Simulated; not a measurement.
# YCl6LiCs2, PBE: a self-consistent calculation at fixed positions

Program: an electronic-structure code (development build), plane waves with its own PAW datasets. The cell is strained, with displaced atoms. It was generated, and needn't be a real material.

## Input

Lengths are in Å, energies in eV and positions fractional. Keys for the starting density, mixing and convergence are left out.

```yaml
crystal:
  lattice:
    - [-0.022704, 5.207756, 5.229728]
    - [5.219864, 0.023636, 5.183389]
    - [5.239054, 5.180607, 0.004446]
  atoms:
    - { symbol: "Y", position: [0.993577, 0.992223, 0.008958] }
    - { symbol: Cl, position: [0.737919, 0.255944, 0.257284] }
    - { symbol: Cl, position: [0.249111, 0.74067, 0.259606] }
    - { symbol: Cl, position: [0.249718, 0.746501, 0.752436] }
    - { symbol: Cl, position: [0.750845, 0.244295, 0.747279] }
    - { symbol: Cl, position: [0.251276, 0.245654, 0.75502] }
    - { symbol: Cl, position: [0.737561, 0.752361, 0.263592] }
    - { symbol: Li, position: [0.496782, 0.502793, 0.500292] }
    - { symbol: Cs, position: [0.256759, 0.243781, 0.250647] }
    - { symbol: Cs, position: [0.745933, 0.749906, 0.750177] }
kpoints:
  mp_grid: { grid: [3, 3, 3], shift: [0.5, 0.0, 0.0] }
magnetization:
  spin_polarized: false
scf:
  occupations: { method: fermi_dirac }
  lower_state_search: "off"
hamiltonian:
  pseudopotentials: { kind: paw }
  xc: pbe
basis:
  ecutwfc: 420
```

## Result

- Free energy: -21893.2852 eV per cell, -2189.3285 eV per atom (its zero depends on the PAW datasets)
- Energy extrapolated to zero smearing: -21893.2852 eV per cell
- Valence electrons: 74
- k-points at the start of the run: 14
- Spin: not polarised

Electrons near each atom are the smooth valence density's integral over a sphere (radii in Å: Y 1.40, Cl 1.28, Li 1.40, Cs 1.40). The spheres may overlap, only waves up to 11 Å⁻¹ are summed, and the values aren't ionic charges.

| Atom | Electrons |
|---|---|
| Y 1 | 8.84 |
| Cl 2 | 6.24 |
| Cl 3 | 6.25 |
| Cl 4 | 6.25 |
| Cl 5 | 6.25 |
| Cl 6 | 6.24 |
| Cl 7 | 6.26 |
| Li 8 | 2.59 |
| Cs 9 | 6.69 |
| Cs 10 | 6.69 |

Long-wave Fourier components of the smooth valence density, as its integral over the cell times exp(-iG·r), in electrons:

| h k l | d, Å | Re | Im |
|---|---|---|---|
| 1 0 0 | 6.052 | 4.84 | 0.25 |
| 1 1 1 | 6.017 | 6.10 | 0.25 |
| 0 0 1 | 6.010 | 5.18 | -0.43 |
| 0 1 0 | 5.980 | 6.17 | 0.43 |
| 0 1 1 | 5.241 | 9.68 | -0.17 |
| 1 1 0 | 5.204 | 9.66 | 1.01 |
| 1 0 1 | 5.182 | 9.70 | 0.12 |
| 1 0 -1 | 3.708 | 7.79 | -0.67 |
| 2 1 1 | 3.690 | 7.68 | 0.48 |
| 1 -1 0 | 3.686 | 7.70 | 0.05 |
| 1 1 2 | 3.684 | 7.69 | -0.54 |
| 1 2 1 | 3.678 | 7.65 | 1.56 |
| 0 1 -1 | 3.654 | 7.64 | -0.18 |
| 1 -1 -1 | 3.165 | 4.19 | 0.16 |

This state isn't known to be the ground state.
